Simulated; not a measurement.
# Ta2V4, a composed functional: a self-consistent calculation at fixed positions

Program: an electronic-structure code (development build), plane waves with its own PAW datasets. The cell is strained, with displaced atoms. It was generated, and needn't be a real material.

## Input

Lengths are in Å, energies in eV and positions fractional. Keys for the starting density, mixing and convergence are left out.

```yaml
crystal:
  lattice:
    - [0.095017, 3.721749, 3.510156]
    - [3.629156, 0.033276, 3.571897]
    - [3.609717, 3.764051, 0.052715]
  atoms:
    - { symbol: Ta, position: [0.003389, 0.002641, 0.971926] }
    - { symbol: Ta, position: [0.252003, 0.227264, 0.246064] }
    - { symbol: V, position: [0.625337, 0.626897, 0.619226] }
    - { symbol: V, position: [0.117903, 0.650699, 0.637105] }
    - { symbol: V, position: [0.639641, 0.613488, 0.108812] }
    - { symbol: V, position: [0.653821, 0.127472, 0.611167] }
kpoints:
  mp_grid: { grid: [3, 3, 3], shift: [0, 0, 0] }
magnetization:
  spin_polarized: false
scf:
  occupations: { method: fermi_dirac }
hamiltonian:
  pseudopotentials: { kind: paw }
  xc:
    exchange: pbe
    correlation: pbe
    exx: { coeff: 0.429, omega: 0.11 }
basis:
  ecutwfc: 420
```

## Result

The hybrid ran on the mesh above. Its free energy and density were then corrected to a 5×4×4 mesh, by adding the change that a PBE run showed between the two meshes.

- Free energy: -31506.3212 eV per cell, -5251.0535 eV per atom (its zero depends on the PAW datasets)
- Valence electrons: 78
- k-points at the start of the run: 14
- Spin: not polarised

Electrons near each atom are the smooth valence density's integral over a sphere (radii in Å: Ta 1.40, V 1.40). The spheres may overlap, only waves up to 11 Å⁻¹ are summed, and the values aren't ionic charges.

| Atom | Electrons |
|---|---|
| Ta 1 | 11.00 |
| Ta 2 | 11.01 |
| V 3 | 12.46 |
| V 4 | 12.62 |
| V 5 | 12.51 |
| V 6 | 12.54 |

Long-wave Fourier components of the smooth valence density, as its integral over the cell times exp(-iG·r), in electrons:

| h k l | d, Å | Re | Im |
|---|---|---|---|
| 1 1 1 | 4.229 | -8.49 | -2.31 |
| 0 1 0 | 4.179 | -3.40 | 5.88 |
| 0 0 1 | 4.143 | -4.92 | 7.38 |
| 1 0 0 | 4.080 | -3.09 | 7.37 |
| 1 0 1 | 3.726 | -0.50 | 1.21 |
| 0 1 1 | 3.570 | -4.26 | 0.02 |
| 1 1 0 | 3.513 | 2.64 | -1.54 |
| 1 1 2 | 2.605 | 10.2 | -1.33 |
| 0 1 -1 | 2.560 | 10.2 | -0.38 |
| 2 1 1 | 2.552 | 9.98 | 0.04 |
| 1 -1 0 | 2.551 | 10.4 | -2.23 |
| 1 2 1 | 2.546 | 9.63 | 1.53 |
| 1 0 -1 | 2.465 | 9.56 | -2.74 |
| 2 1 2 | 2.244 | 14.2 | -11.2 |

This state isn't known to be the ground state.
